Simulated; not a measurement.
# Hf2Co4Sn2, r2SCAN: a self-consistent calculation at fixed positions

Program: an electronic-structure code (development build), plane waves with its own PAW datasets. The cell is strained, with displaced atoms. It was generated, and needn't be a real material.

## Input

Lengths are in Å, energies in eV and positions fractional. Keys for the starting density, mixing and convergence are left out.

```yaml
crystal:
  lattice:
    - [-3.145323, -0.00996, 3.149783]
    - [3.147977, -0.003026, 3.152437]
    - [0.006933, 6.324616, -0.012986]
  atoms:
    - { symbol: Hf, position: [0.026315, 0.036104, 0.000402] }
    - { symbol: Hf, position: [0.444866, 0.519792, 0.511526] }
    - { symbol: Co, position: [0.03812, 0.502512, 0.273707] }
    - { symbol: Co, position: [0.507534, 0.966966, 0.772858] }
    - { symbol: Co, position: [0.951775, 0.484836, 0.721359] }
    - { symbol: Co, position: [0.502914, 0.990501, 0.235465] }
    - { symbol: Sn, position: [0.03236, 0.063991, 0.505493] }
    - { symbol: Sn, position: [0.43155, 0.449823, 0.937427] }
kpoints:
  mp_grid: { grid: [4, 4, 3], shift: [0.5, 0.5, 0.0] }
magnetization:
  spin_polarized: false
scf:
  occupations: { method: cold, width: 0.0208 }
  lower_state_search: "off"
hamiltonian:
  pseudopotentials: { kind: paw }
  xc: r2scan
basis:
  ecutwfc: 500
```

## Result

- Free energy: -64067.8966 eV per cell, -8008.4871 eV per atom (its zero depends on the PAW datasets)
- Energy extrapolated to zero smearing: -64067.8964 eV per cell
- Valence electrons: 148
- k-points at the start of the run: 24
- Spin: not polarised

Electrons near each atom are the smooth valence density's integral over a sphere (radii in Å: Hf 1.40, Co 1.39, Sn 1.40). The spheres may overlap, only waves up to 11 Å⁻¹ are summed, and the values aren't ionic charges.

| Atom | Electrons |
|---|---|
| Hf 1 | 24.15 |
| Hf 2 | 24.30 |
| Co 3 | 16.85 |
| Co 4 | 16.98 |
| Co 5 | 17.05 |
| Co 6 | 16.61 |
| Sn 7 | 12.57 |
| Sn 8 | 12.68 |

Long-wave Fourier components of the smooth valence density, as the integral over the cell of the density times exp(-iG·r), in electrons:

| h k l | d, Å | Re | Im |
|---|---|---|---|
| 0 0 1 | 6.325 | -2.34 | 6.54 |
| 0 1 0 | 4.455 | -1.03 | -6.89 |
| 1 0 0 | 4.451 | 0.63 | -15.5 |
| 1 0 -1 | 3.648 | 18.3 | 6.10 |
| 0 1 -1 | 3.644 | 28.4 | -0.31 |
| 0 1 1 | 3.640 | 29.6 | -9.96 |
| 1 0 1 | 3.632 | 6.89 | -3.03 |
| 0 0 2 | 3.162 | 0.43 | 3.33 |
| 1 1 0 | 3.151 | -3.05 | -6.42 |
| 1 -1 0 | 3.147 | -0.19 | 16.5 |
| 1 1 -1 | 2.825 | -8.12 | -5.14 |
| 1 -1 -1 | 2.820 | 0.33 | -11.3 |
| 1 1 1 | 2.816 | 6.06 | 3.53 |
| 1 -1 1 | 2.815 | 4.56 | -2.05 |

This state isn't known to be the ground state. Spin polarisation was switched off, and a magnetic state may lie much lower.
